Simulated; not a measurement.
# BaSnAg2S4, PBE: a self-consistent calculation at fixed positions

Program: an electronic-structure code (development build), plane waves with its own PAW datasets. The cell matches entry 1509717 of the Crystallography Open Database, at 0.997 times its volume per atom.

## Input

Lengths are in Å, energies in eV and positions fractional. Keys for the starting density, mixing and convergence are left out.

```yaml
crystal:
  lattice:
    - [-3.559746, 4.054224, 3.42339]
    - [3.559746, -4.054224, 3.42339]
    - [3.559746, 4.054224, -3.42339]
  atoms:
    - { symbol: Ba, position: [0.0, 0.0, 0.0] }
    - { symbol: Sn, position: [0.5, 0.0, 0.5] }
    - { symbol: Ag, position: [0.2041, 0.5, 0.7041] }
    - { symbol: Ag, position: [0.7959, 0.5, 0.2959] }
    - { symbol: S, position: [0.5335, 0.3959, 0.5262] }
    - { symbol: S, position: [0.8697, 0.0073, 0.4738] }
    - { symbol: S, position: [0.4665, 0.9927, 0.8624] }
    - { symbol: S, position: [0.1303, 0.6041, 0.1376] }
kpoints:
  mp_grid: { grid: [4, 4, 4], shift: [0.5, 0.5, 0.5] }
magnetization:
  spin_polarized: false
scf:
  occupations: { method: fermi_dirac }
  lower_state_search: "off"
hamiltonian:
  pseudopotentials: { kind: paw }
  xc: pbe
basis:
  ecutwfc: 420
```

## Result

- Free energy: -30769.2507 eV per cell, -3846.1563 eV per atom (its zero depends on the PAW datasets)
- Energy extrapolated to zero smearing: -30769.2502 eV per cell
- Valence electrons: 86
- k-points at the start of the run: 17
- Spin: not polarised

Electrons near each atom are the smooth valence density's integral over a sphere (radii in Å: Ba 1.40, Sn 1.40, Ag 1.40, S 1.32). The spheres may overlap, only waves up to 11 Å⁻¹ are summed, and the values aren't ionic charges.

| Atom | Electrons |
|---|---|
| Ba 1 | 7.33 |
| Sn 2 | 12.46 |
| Ag 3 | 18.03 |
| Ag 4 | 18.03 |
| S 5 | 5.38 |
| S 6 | 5.38 |
| S 7 | 5.38 |
| S 8 | 5.38 |

Long-wave Fourier components of the smooth valence density, as its integral over the cell times exp(-iG·r), in electrons:

| h k l | d, Å | Re | Im |
|---|---|---|---|
| 0 0 1 | 5.350 | -17.2 | 0.00 |
| 1 -1 0 | 5.350 | -17.2 | 0.00 |
| 0 1 -1 | 5.231 | 2.00 | 0.00 |
| 1 0 0 | 5.231 | 2.00 | 0.00 |
| 0 1 0 | 4.935 | -13.1 | 0.00 |
| 1 0 -1 | 4.935 | -13.1 | 0.00 |
| 1 -1 1 | 4.054 | -17.8 | 0.00 |
| 1 -1 -1 | 3.560 | 31.4 | 0.00 |
| 1 1 -1 | 3.423 | 30.1 | 0.00 |
| 0 1 -2 | 3.133 | 33.2 | -8.77 |
| 1 0 1 | 3.133 | 33.2 | -8.77 |
| 1 -2 1 | 3.133 | 33.2 | -8.77 |
| 2 -1 0 | 3.133 | 33.2 | 8.77 |
| 0 1 1 | 2.943 | 3.60 | 5.58 |

This state isn't known to be the ground state.
